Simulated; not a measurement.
# S4In2Zn, a composed functional: a self-consistent calculation at fixed positions

Program: an electronic-structure code (development build), plane waves with its own PAW datasets. The cell is a known structure type with other elements put in, then strained and with its atoms displaced. It was generated, and needn't be a real material.

## Input

Lengths are in Å, energies in eV and positions fractional. Keys for the starting density, mixing and convergence are left out.

```yaml
crystal:
  lattice:
    - [-0.077184, 5.560072, 0.018283]
    - [5.367054, -0.077184, -0.029852]
    - [2.674782, 2.723164, -5.502455]
  atoms:
    - { symbol: S, position: [0.392934, 0.402362, 0.731586] }
    - { symbol: S, position: [0.638185, 0.092174, 0.25205] }
    - { symbol: S, position: [0.930967, 0.859213, 0.754903] }
    - { symbol: S, position: [0.181361, 0.671885, 0.235044] }
    - { symbol: In, position: [0.773306, 0.283456, 0.466765] }
    - { symbol: Zn, position: [0.008776, 0.036945, 0.998016] }
    - { symbol: In, position: [0.47675, 0.470411, 0.024236] }
kpoints:
  mp_grid: { grid: [4, 4, 4], shift: [0.0, 0.5, 0.0] }
magnetization:
  spin_polarized: false
scf:
  occupations: { method: fermi_dirac }
  lower_state_search: "off"
hamiltonian:
  pseudopotentials: { kind: paw }
  xc:
    exchange: { pbe: { weight: 1.0, kappa: 1.111, mu: 0.2621 } }
    correlation: { pbe: { weight: 1.0, beta: 0.0347 } }
basis:
  ecutwfc: 420
```

## Result

- Free energy: -18332.8552 eV per cell, -2618.9793 eV per atom (its zero depends on the PAW datasets)
- Energy extrapolated to zero smearing: -18332.8552 eV per cell
- Valence electrons: 62
- k-points at the start of the run: 32
- Spin: not polarised

Electrons near each atom are the smooth valence density's integral over a sphere (radii in Å: S 1.32, In 1.40, Zn 1.40). The spheres may overlap, only waves up to 11 Å⁻¹ are summed, and the values aren't ionic charges.

| Atom | Electrons |
|---|---|
| S 1 | 5.46 |
| S 2 | 5.49 |
| S 3 | 5.28 |
| S 4 | 5.43 |
| In 5 | 11.51 |
| Zn 6 | 11.48 |
| In 7 | 11.67 |

Long-wave Fourier components of the smooth valence density, as its integral over the cell times exp(-iG·r), in electrons:

| h k l | d, Å | Re | Im |
|---|---|---|---|
| 0 0 1 | 5.496 | 10.6 | -3.55 |
| 1 0 0 | 4.973 | 1.19 | 6.46 |
| 1 0 1 | 4.948 | 1.63 | -8.88 |
| 0 1 1 | 4.842 | 0.64 | 5.94 |
| 0 1 0 | 4.801 | -1.31 | -11.6 |
| 1 -1 0 | 3.916 | 9.02 | 0.64 |
| 1 1 1 | 3.807 | 8.55 | 0.50 |
| 1 -1 -1 | 3.208 | 21.7 | -10.4 |
| 1 -1 1 | 3.171 | 25.5 | 13.5 |
| 1 1 2 | 3.135 | 21.9 | -12.7 |
| 1 1 0 | 3.125 | 25.9 | 8.08 |
| 1 0 -1 | 3.068 | -1.22 | -10.9 |
| 1 0 2 | 3.050 | -1.78 | 9.42 |
| 0 1 2 | 3.041 | 1.79 | -8.66 |

This state isn't known to be the ground state.
